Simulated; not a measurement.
# FZrTe6, PBE: a self-consistent calculation at fixed positions

Program: an electronic-structure code (development build), plane waves with its own PAW datasets. The cell is a known structure type with other elements put in, then strained and with its atoms displaced. It was generated, and needn't be a real material.

## Input

Lengths are in Å, energies in eV and positions fractional. Keys for the starting density, mixing and convergence are left out.

```yaml
crystal:
  lattice:
    - [7.436907, 0.213277, 0.250708]
    - [-3.533749, 5.980464, -0.039848]
    - [-3.443115, 2.006582, 5.876503]
  atoms:
    - { symbol: F, position: [0.011041, 0.003785, 0.998081] }
    - { symbol: Zr, position: [0.517943, 0.52093, 0.517263] }
    - { symbol: Te, position: [0.165843, 0.24412, 0.250965] }
    - { symbol: Te, position: [0.752893, 0.663425, 0.238005] }
    - { symbol: Te, position: [0.339504, 0.824227, 0.24161] }
    - { symbol: Te, position: [0.846177, 0.753454, 0.738505] }
    - { symbol: Te, position: [0.261192, 0.307846, 0.763092] }
    - { symbol: Te, position: [0.660768, 0.142428, 0.777715] }
kpoints:
  mp_grid: { grid: [3, 3, 3], shift: [0.5, 0.5, 0.0] }
magnetization:
  spin_polarized: false
scf:
  occupations: { method: fermi_dirac, width: 0.0469 }
  lower_state_search: "off"
hamiltonian:
  pseudopotentials: { kind: paw }
  xc: pbe
basis:
  ecutwfc: 420
```

## Result

- Free energy: -46867.5181 eV per cell, -5858.4398 eV per atom (its zero depends on the PAW datasets)
- Energy extrapolated to zero smearing: -46867.4886 eV per cell
- Valence electrons: 115
- k-points at the start of the run: 14
- Spin: not polarised

Electrons near each atom are the smooth valence density's integral over a sphere (radii in Å: F 0.96, Zr 1.40, Te 1.40). The spheres may overlap, only waves up to 11 Å⁻¹ are summed, and the values aren't ionic charges.

| Atom | Electrons |
|---|---|
| F 1 | 6.64 |
| Zr 2 | 10.58 |
| Te 3 | 13.87 |
| Te 4 | 13.93 |
| Te 5 | 14.05 |
| Te 6 | 14.07 |
| Te 7 | 14.00 |
| Te 8 | 13.92 |

Long-wave Fourier components of the smooth valence density, as its integral over the cell times exp(-iG·r), in electrons:

| h k l | d, Å | Re | Im |
|---|---|---|---|
| 1 0 0 | 6.256 | -3.92 | 0.17 |
| 0 0 1 | 5.961 | 0.98 | 0.91 |
| 1 -1 -1 | 5.758 | -7.55 | -2.06 |
| 0 1 0 | 5.711 | 0.50 | 1.62 |
| 1 -1 0 | 5.188 | 35.5 | -1.55 |
| 0 1 1 | 5.086 | 34.7 | -0.39 |
| 1 0 -1 | 5.082 | 31.0 | 0.18 |
| 1 0 1 | 3.816 | -3.85 | -1.71 |
| 2 -1 -1 | 3.707 | -14.0 | 2.42 |
| 1 1 0 | 3.645 | -15.0 | -1.72 |
| 0 1 -1 | 3.559 | -1.96 | -5.49 |
| 1 -1 -2 | 3.548 | -1.40 | 5.80 |
| 1 -2 -1 | 3.472 | -12.1 | 3.31 |
| 2 -1 0 | 3.249 | 34.8 | -4.03 |

This state isn't known to be the ground state.
